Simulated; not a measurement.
# InI3C, r2SCAN with spin-orbit coupling: a self-consistent calculation at fixed positions

Program: an electronic-structure code (development build), plane waves with its own PAW datasets. The cell is a known structure type with other elements put in, then strained and with its atoms displaced. It was generated, and needn't be a real material.

## Input

Lengths are in Å, energies in eV and positions fractional. Keys for the starting density, mixing and convergence are left out.

```yaml
crystal:
  lattice:
    - [5.450222, 0.100891, 0.056732]
    - [0.100891, 5.404531, 0.094695]
    - [0.056732, 0.094695, 5.366194]
  atoms:
    - { symbol: In, position: [0.925145, 0.027987, 0.030671] }
    - { symbol: I, position: [0.460693, 0.548165, 0.960857] }
    - { symbol: I, position: [0.020431, 0.475969, 0.505491] }
    - { symbol: I, position: [0.431182, 0.955093, 0.520371] }
    - { symbol: C, position: [0.462836, 0.549722, 0.444618] }
kpoints:
  mp_grid: { grid: [4, 4, 4], shift: [0.5, 0.5, 0.0] }
magnetization:
  noncollinear: true
  spin_orbit: true
scf:
  occupations: { method: fermi_dirac }
hamiltonian:
  pseudopotentials: { kind: paw_fr }
  xc: r2scan
basis:
  ecutwfc: 500
```

## Result

- Free energy: -28398.0055 eV per cell, -5679.6011 eV per atom (its zero depends on the PAW datasets)
- Energy extrapolated to zero smearing: -28397.9921 eV per cell
- Valence electrons: 68
- k-points at the start of the run: 32
- Spin: spinor wavefunctions, with every site's spin moment under 0.01 μB

Electrons near each atom are the smooth valence density's integral over a sphere (radii in Å: In 1.40, I 1.40, C 1.06). The spheres may overlap, only waves up to 11 Å⁻¹ are summed, and the values aren't ionic charges.

| Atom | Electrons |
|---|---|
| In 1 | 11.18 |
| I 2 | 15.05 |
| I 3 | 15.05 |
| I 4 | 15.10 |
| C 5 | 3.23 |

Long-wave Fourier components of the smooth valence density, as its integral over the cell times exp(-iG·r), in electrons:

| h k l | d, Å | Re | Im |
|---|---|---|---|
| 1 0 0 | 5.447 | -6.33 | -7.17 |
| 0 1 0 | 5.399 | -6.71 | 5.17 |
| 0 0 1 | 5.363 | -7.13 | 2.57 |
| 1 1 0 | 3.907 | 2.16 | -6.54 |
| 0 1 1 | 3.873 | -0.98 | -2.86 |
| 1 0 1 | 3.860 | -0.21 | 3.81 |
| 1 0 -1 | 3.784 | -4.12 | 12.5 |
| 1 -1 0 | 3.766 | -3.70 | 14.4 |
| 0 1 -1 | 3.741 | 1.56 | 2.20 |
| 1 1 1 | 3.219 | 35.7 | 7.98 |
| 1 1 -1 | 3.100 | 31.9 | 9.77 |
| 1 -1 -1 | 3.097 | 32.8 | 8.75 |
| 1 -1 1 | 3.067 | 32.7 | 6.05 |
| 2 0 0 | 2.723 | 28.9 | 15.4 |

This state isn't known to be the ground state.
